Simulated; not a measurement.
# MnO6MoBa2, a composed functional: a self-consistent calculation at fixed positions

Program: an electronic-structure code (development build), plane waves with its own PAW datasets. The cell is strained, with displaced atoms. It was generated, and needn't be a real material.

## Input

Lengths are in Å, energies in eV and positions fractional. Keys for the starting density, mixing and convergence are left out.

```yaml
crystal:
  lattice:
    - [-0.028885, 3.941816, 3.976191]
    - [4.021907, -0.084303, 4.031609]
    - [3.920779, 3.896106, 0.016825]
  atoms:
    - { symbol: Mn, position: [0.002513, 0.00244, 0.997155] }
    - { symbol: O, position: [0.733131, 0.255655, 0.274554] }
    - { symbol: O, position: [0.274396, 0.726099, 0.256197] }
    - { symbol: O, position: [0.26093, 0.746743, 0.727837] }
    - { symbol: O, position: [0.733494, 0.264377, 0.733448] }
    - { symbol: O, position: [0.273184, 0.259635, 0.745286] }
    - { symbol: O, position: [0.732204, 0.730896, 0.272695] }
    - { symbol: Mo, position: [0.506112, 0.495911, 0.508673] }
    - { symbol: Ba, position: [0.256684, 0.251445, 0.256284] }
    - { symbol: Ba, position: [0.749897, 0.735046, 0.750679] }
kpoints:
  mp_grid: { grid: [4, 4, 4], shift: [0.0, 0.5, 0.5] }
magnetization:
  spin_polarized: false
scf:
  occupations: { method: fermi_dirac }
  lower_state_search: "off"
hamiltonian:
  pseudopotentials: { kind: paw }
  xc: { exchange: r2scan, correlation: pbesol }
basis:
  ecutwfc: 500
```

## Result

- Free energy: -24260.3942 eV per cell, -2426.0394 eV per atom (its zero depends on the PAW datasets)
- Energy extrapolated to zero smearing: -24260.2977 eV per cell
- Valence electrons: 85
- k-points at the start of the run: 32
- Spin: not polarised

Electrons near each atom are the smooth valence density's integral over a sphere (radii in Å: Mn 1.40, O 0.95, Mo 1.40, Ba 1.40). The spheres may overlap, only waves up to 11 Å⁻¹ are summed, and the values aren't ionic charges.

| Atom | Electrons |
|---|---|
| Mn 1 | 14.49 |
| O 2 | 5.81 |
| O 3 | 5.79 |
| O 4 | 5.81 |
| O 5 | 5.87 |
| O 6 | 5.82 |
| O 7 | 5.83 |
| Mo 8 | 14.40 |
| Ba 9 | 7.43 |
| Ba 10 | 7.43 |

Long-wave Fourier components of the smooth valence density, as its integral over the cell times exp(-iG·r), in electrons:

| h k l | d, Å | Re | Im |
|---|---|---|---|
| 0 1 0 | 4.689 | -1.06 | -0.53 |
| 1 0 0 | 4.604 | -1.78 | 0.20 |
| 1 1 1 | 4.558 | 0.09 | 0.48 |
| 0 0 1 | 4.533 | -1.25 | 0.77 |
| 1 1 0 | 3.995 | 21.5 | -0.68 |
| 0 1 1 | 3.984 | 21.4 | 0.07 |
| 1 0 1 | 3.959 | 21.3 | -1.13 |
| 1 -1 0 | 2.855 | 14.8 | -1.03 |
| 1 2 1 | 2.846 | 14.6 | 0.42 |
| 0 1 -1 | 2.825 | 14.6 | -0.10 |
| 2 1 1 | 2.799 | 14.6 | -0.56 |
| 1 0 -1 | 2.796 | 14.5 | -1.27 |
| 1 1 2 | 2.764 | 14.1 | -2.34 |
| 0 2 1 | 2.438 | 3.16 | -0.22 |

This state isn't known to be the ground state.
